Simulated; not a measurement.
# HfCo2Sn, PBE: a self-consistent calculation at fixed positions

Program: an electronic-structure code (development build), plane waves with its own PAW datasets. The cell matches entry 1540771 of the Crystallography Open Database, at 1.011 times its volume per atom.

## Input

Lengths are in Å, energies in eV and positions fractional. Keys for the starting density, mixing and convergence are left out.

```yaml
crystal:
  lattice:
    - [0.0, 3.120327, 3.120327]
    - [3.120327, 0.0, 3.120327]
    - [3.120327, 3.120327, 0.0]
  atoms:
    - { symbol: Hf, position: [0.0, 0.0, 0.0] }
    - { symbol: Co, position: [0.25, 0.25, 0.25] }
    - { symbol: Co, position: [0.75, 0.75, 0.75] }
    - { symbol: Sn, position: [0.5, 0.5, 0.5] }
kpoints:
  mp_grid: { grid: [5, 5, 5], shift: [0.0, 0.0, 0.0] }
magnetization:
  spin_polarized: false
scf:
  occupations: { method: methfessel_paxton, width: 0.0391 }
  lower_state_search: "off"
hamiltonian:
  pseudopotentials: { kind: paw }
  xc: pbe
basis:
  ecutwfc: 420
```

## Result

- Free energy: -31999.1455 eV per cell, -7999.7864 eV per atom (its zero depends on the PAW datasets)
- Energy extrapolated to zero smearing: -31999.1453 eV per cell
- Valence electrons: 74
- k-points at the start of the run: 10
- Spin: not polarised

Electrons near each atom are the smooth valence density's integral over a sphere (radii in Å: Hf 1.40, Co 1.39, Sn 1.40). The spheres may overlap, only waves up to 11 Å⁻¹ are summed, and the values aren't ionic charges.

| Atom | Electrons |
|---|---|
| Hf 1 | 24.05 |
| Co 2 | 16.87 |
| Co 3 | 16.87 |
| Sn 4 | 12.43 |

Long-wave Fourier components of the smooth valence density, as its integral over the cell times exp(-iG·r), in electrons:

| h k l | d, Å | Re | Im |
|---|---|---|---|
| 0 0 1 | 3.603 | 9.96 | 0.00 |
| 0 1 0 | 3.603 | 9.96 | 0.00 |
| 1 0 0 | 3.603 | 9.96 | 0.00 |
| 1 1 1 | 3.603 | 9.96 | 0.00 |
| 0 1 1 | 3.120 | 0.44 | 0.00 |
| 1 0 1 | 3.120 | 0.44 | 0.00 |
| 1 1 0 | 3.120 | 0.44 | 0.00 |
| 0 1 -1 | 2.206 | 40.1 | 0.00 |
| 1 0 -1 | 2.206 | 40.1 | 0.00 |
| 1 1 2 | 2.206 | 40.1 | 0.00 |
| 1 2 1 | 2.206 | 40.1 | 0.00 |
| 1 -1 0 | 2.206 | 40.1 | 0.00 |
| 2 1 1 | 2.206 | 40.1 | 0.00 |
| 0 1 2 | 1.882 | 6.45 | 0.00 |

This state isn't known to be the ground state.
